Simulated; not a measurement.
# Cs2Be2Cl6, a composed functional: a self-consistent calculation at fixed positions

Program: an electronic-structure code (development build), plane waves with its own PAW datasets. The cell is a known structure type with other elements put in, at an estimated volume. It was generated, and needn't be a real material.

## Input

Lengths are in Å, energies in eV and positions fractional. Keys for the starting density, mixing and convergence are left out.

```yaml
crystal:
  lattice:
    - [3.580575, 6.201738, 0.0]
    - [-3.580575, 6.201738, 0.0]
    - [0.0, 0.0, 6.14264]
  atoms:
    - { symbol: Cs, position: [0.3333, 0.3334, 0.75] }
    - { symbol: Cs, position: [0.6666, 0.6667, 0.25] }
    - { symbol: Be, position: [0.0, 0.0, 0.0014] }
    - { symbol: Be, position: [0.0, 0.0, 0.5014] }
    - { symbol: Cl, position: [0.1572, 0.6856, 0.2772] }
    - { symbol: Cl, position: [0.3144, 0.8428, 0.7772] }
    - { symbol: Cl, position: [0.1572, 0.1572, 0.2772] }
    - { symbol: Cl, position: [0.8428, 0.3144, 0.7772] }
    - { symbol: Cl, position: [0.6856, 0.1572, 0.2772] }
    - { symbol: Cl, position: [0.8428, 0.8428, 0.7772] }
kpoints:
  mp_grid: { grid: [3, 3, 3], shift: [0.0, 0.0, 0.5] }
magnetization:
  spin_polarized: false
scf:
  occupations: { method: fermi_dirac }
  lower_state_search: "off"
hamiltonian:
  pseudopotentials: { kind: paw }
  xc: { exchange: { rpw86: 0.6, b88: 0.4 }, correlation: lyp }
basis:
  ecutwfc: 420
```

## Result

- Free energy: -18169.2216 eV per cell, -1816.9222 eV per atom (its zero depends on the PAW datasets)
- Energy extrapolated to zero smearing: -18169.2216 eV per cell
- Valence electrons: 64
- k-points at the start of the run: 10
- Spin: not polarised

Electrons near each atom are the smooth valence density's integral over a sphere (radii in Å: Cs 1.40, Be 1.31, Cl 1.28). The spheres may overlap, only waves up to 11 Å⁻¹ are summed, and the values aren't ionic charges.

| Atom | Electrons |
|---|---|
| Cs 1 | 6.66 |
| Cs 2 | 6.66 |
| Be 3 | 1.26 |
| Be 4 | 1.26 |
| Cl 5 | 6.20 |
| Cl 6 | 6.20 |
| Cl 7 | 6.20 |
| Cl 8 | 6.20 |
| Cl 9 | 6.20 |
| Cl 10 | 6.20 |

Long-wave Fourier components of the smooth valence density, as its integral over the cell times exp(-iG·r), in electrons:

| h k l | d, Å | Re | Im |
|---|---|---|---|
| 1 1 0 | 6.202 | 4.44 | 0.00 |
| 0 1 0 | 6.202 | 4.43 | 0.00 |
| 1 0 0 | 6.202 | 4.43 | 0.00 |
| 1 1 1 | 4.364 | -1.32 | -1.32 |
| 1 1 -1 | 4.364 | 1.32 | -1.32 |
| 0 1 1 | 4.364 | 1.32 | 1.32 |
| 0 1 -1 | 4.364 | -1.32 | 1.33 |
| 1 0 1 | 4.364 | 1.32 | 1.33 |
| 1 0 -1 | 4.364 | -1.32 | 1.32 |
| 1 2 0 | 3.581 | 0.68 | 0.00 |
| 2 1 0 | 3.581 | 0.68 | 0.00 |
| 1 -1 0 | 3.581 | 0.68 | 0.01 |
| 2 2 0 | 3.101 | -13.3 | 0.00 |
| 0 2 0 | 3.101 | -13.3 | 0.00 |

This state isn't known to be the ground state.
